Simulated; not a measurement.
# V2Br6Rb2, PBE: a self-consistent calculation at fixed positions

Program: an electronic-structure code (development build), plane waves with its own PAW datasets. The cell is a known structure type with other elements put in, at an estimated volume. It was generated, and needn't be a real material.

## Input

Lengths are in Å, energies in eV and positions fractional. Keys for the starting density, mixing and convergence are left out.

```yaml
crystal:
  lattice:
    - [5.25959082, 0.0, 0.0]
    - [0.0, 5.25959082, 0.0]
    - [0.0, 0.0, 10.51918164]
  atoms:
    - { symbol: V, position: [0.0, 0.0, 0.0], spin: 3.0 }
    - { symbol: V, position: [0.0, 0.0, 0.5], spin: -3.0 }
    - { symbol: Br, position: [0.5, 0.0, 0.0] }
    - { symbol: Br, position: [0.5, 0.0, 0.5] }
    - { symbol: Br, position: [0.0, 0.5, 0.0] }
    - { symbol: Br, position: [0.0, 0.5, 0.5] }
    - { symbol: Br, position: [0.0, 0.0, 0.25] }
    - { symbol: Br, position: [0.0, 0.0, 0.75] }
    - { symbol: Rb, position: [0.5, 0.5, 0.25] }
    - { symbol: Rb, position: [0.5, 0.5, 0.75] }
kpoints:
  mp_grid: { grid: [4, 4, 2], shift: [0.0, 0.0, 0.5] }
magnetization:
  spin_polarized: true
scf:
  occupations: { method: fermi_dirac }
hamiltonian:
  pseudopotentials: { kind: paw }
  xc: pbe
basis:
  ecutwfc: 420
```

## Result

- Free energy: -29070.0096 eV per cell, -2907.0010 eV per atom (its zero depends on the PAW datasets)
- Energy extrapolated to zero smearing: -29069.9720 eV per cell
- Valence electrons: 86
- k-points at the start of the run: 6
- Spin: collinear
- Total spin moment of the cell: about 0.0 μB

Electrons near each atom are the smooth valence density's integral over a sphere (radii in Å: V 1.40, Br 1.40, Rb 1.40). The spheres may overlap, only waves up to 11 Å⁻¹ are summed, and the values aren't ionic charges. The spin moments are the program's own, from other spheres that don't overlap.

| Atom | Electrons | Spin moment, μB |
|---|---|---|
| V 1 | 11.88 | 2.50 |
| V 2 | 11.88 | -2.50 |
| Br 3 | 6.15 | 0.01 |
| Br 4 | 6.15 | -0.01 |
| Br 5 | 6.15 | 0.01 |
| Br 6 | 6.15 | -0.01 |
| Br 7 | 6.14 | 0.00 |
| Br 8 | 6.14 | 0.00 |
| Rb 9 | 7.44 | 0.00 |
| Rb 10 | 7.44 | 0.00 |

Long-wave Fourier components of the smooth valence density, as its integral over the cell times exp(-iG·r), in electrons:

| h k l | d, Å | Re | Im |
|---|---|---|---|
| 0 0 2 | 5.260 | 19.1 | 0.00 |
| 0 1 0 | 5.260 | 19.1 | 0.00 |
| 1 0 0 | 5.260 | 19.1 | 0.00 |
| 0 1 2 | 3.719 | 21.3 | 0.00 |
| 0 1 -2 | 3.719 | 21.3 | 0.00 |
| 1 0 2 | 3.719 | 21.3 | 0.00 |
| 1 0 -2 | 3.719 | 21.3 | 0.00 |
| 1 1 0 | 3.719 | 21.3 | 0.00 |
| 1 -1 0 | 3.719 | 21.3 | 0.00 |
| 1 1 2 | 3.037 | -9.24 | 0.00 |
| 1 1 -2 | 3.037 | -9.24 | 0.00 |
| 1 -1 2 | 3.037 | -9.24 | 0.00 |
| 1 -1 -2 | 3.037 | -9.24 | 0.00 |
| 0 0 4 | 2.630 | 34.9 | 0.00 |

This state isn't known to be the ground state.
